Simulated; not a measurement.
# C2N2OH6, PBE: a self-consistent calculation at fixed positions

Program: an electronic-structure code (development build), plane waves with its own PAW datasets. The system is an isolated atom, molecule or cluster in a periodic box.

## Input

Lengths are in Å, energies in eV and positions fractional. Keys for the starting density, mixing and convergence are left out.

```yaml
crystal:
  lattice:
    - [14.008374, 0.0, 0.0]
    - [0.0, 15.120929, 0.0]
    - [0.0, 0.0, 13.44547]
  atoms:
    - { symbol: C, position: [0.553131182, 0.40040648, 0.470343406] }
    - { symbol: C, position: [0.571851562, 0.485480819, 0.48956849] }
    - { symbol: "N", position: [0.530012848, 0.526368591, 0.580734174] }
    - { symbol: O, position: [0.532451694, 0.617027193, 0.569204992] }
    - { symbol: "N", position: [0.449770768, 0.636009394, 0.513502015] }
    - { symbol: H, position: [0.590081026, 0.371992432, 0.409347968] }
    - { symbol: H, position: [0.516065574, 0.363990606, 0.527296529] }
    - { symbol: H, position: [0.607101023, 0.529782428, 0.444539934] }
    - { symbol: H, position: [0.458812921, 0.503084686, 0.590652032] }
    - { symbol: H, position: [0.451974755, 0.60395485, 0.447959814] }
    - { symbol: H, position: [0.392898977, 0.625938224, 0.551388201] }
kpoints:
  mp_grid: { grid: [1, 1, 1], shift: [0.0, 0.0, 0.0] }
magnetization:
  spin_polarized: false
scf:
  occupations: { method: fermi_dirac, width: 0.0511 }
  lower_state_search: "off"
hamiltonian:
  pseudopotentials: { kind: paw }
  xc: pbe
basis:
  ecutwfc: 420
```

## Result

- Free energy: -1928.4848 eV per cell, -175.3168 eV per atom (its zero depends on the PAW datasets)
- Energy extrapolated to zero smearing: -1928.4848 eV per cell
- Valence electrons: 30
- k-points at the start of the run: 1
- Spin: not polarised

Electrons near each atom are the smooth valence density's integral over a sphere (radii in Å: C 1.06, N 1.02, O 0.95, H 0.66). The spheres may overlap, only waves up to 11 Å⁻¹ are summed, and the values aren't ionic charges.

| Atom | Electrons |
|---|---|
| C 1 | 4.63 |
| C 2 | 4.68 |
| N 3 | 5.50 |
| O 4 | 5.94 |
| N 5 | 5.59 |
| H 6 | 0.90 |
| H 7 | 0.88 |
| H 8 | 0.95 |
| H 9 | 0.88 |
| H 10 | 0.99 |
| H 11 | 1.08 |

Long-wave Fourier components of the smooth valence density, as its integral over the cell times exp(-iG·r), in electrons:

| h k l | d, Å | Re | Im |
|---|---|---|---|
| 0 1 0 | 15.121 | -24.2 | 5.95 |
| 1 0 0 | 14.008 | -27.7 | 3.80 |
| 0 0 1 | 13.445 | -27.6 | 4.20 |
| 1 1 0 | 10.276 | 24.3 | -9.37 |
| 1 -1 0 | 10.276 | 20.3 | 1.95 |
| 0 1 1 | 10.048 | 19.1 | -8.98 |
| 0 1 -1 | 10.048 | 25.2 | -1.91 |
| 1 0 1 | 9.700 | 25.5 | -7.54 |
| 1 0 -1 | 9.700 | 25.3 | 0.75 |
| 1 1 1 | 8.165 | -19.5 | 11.5 |
| 1 1 -1 | 8.165 | -25.1 | 5.56 |
| 1 -1 1 | 8.165 | -21.3 | 2.22 |
| 1 -1 -1 | 8.165 | -15.6 | -5.84 |
| 0 2 0 | 7.561 | 10.7 | -7.86 |

This state isn't known to be the ground state.
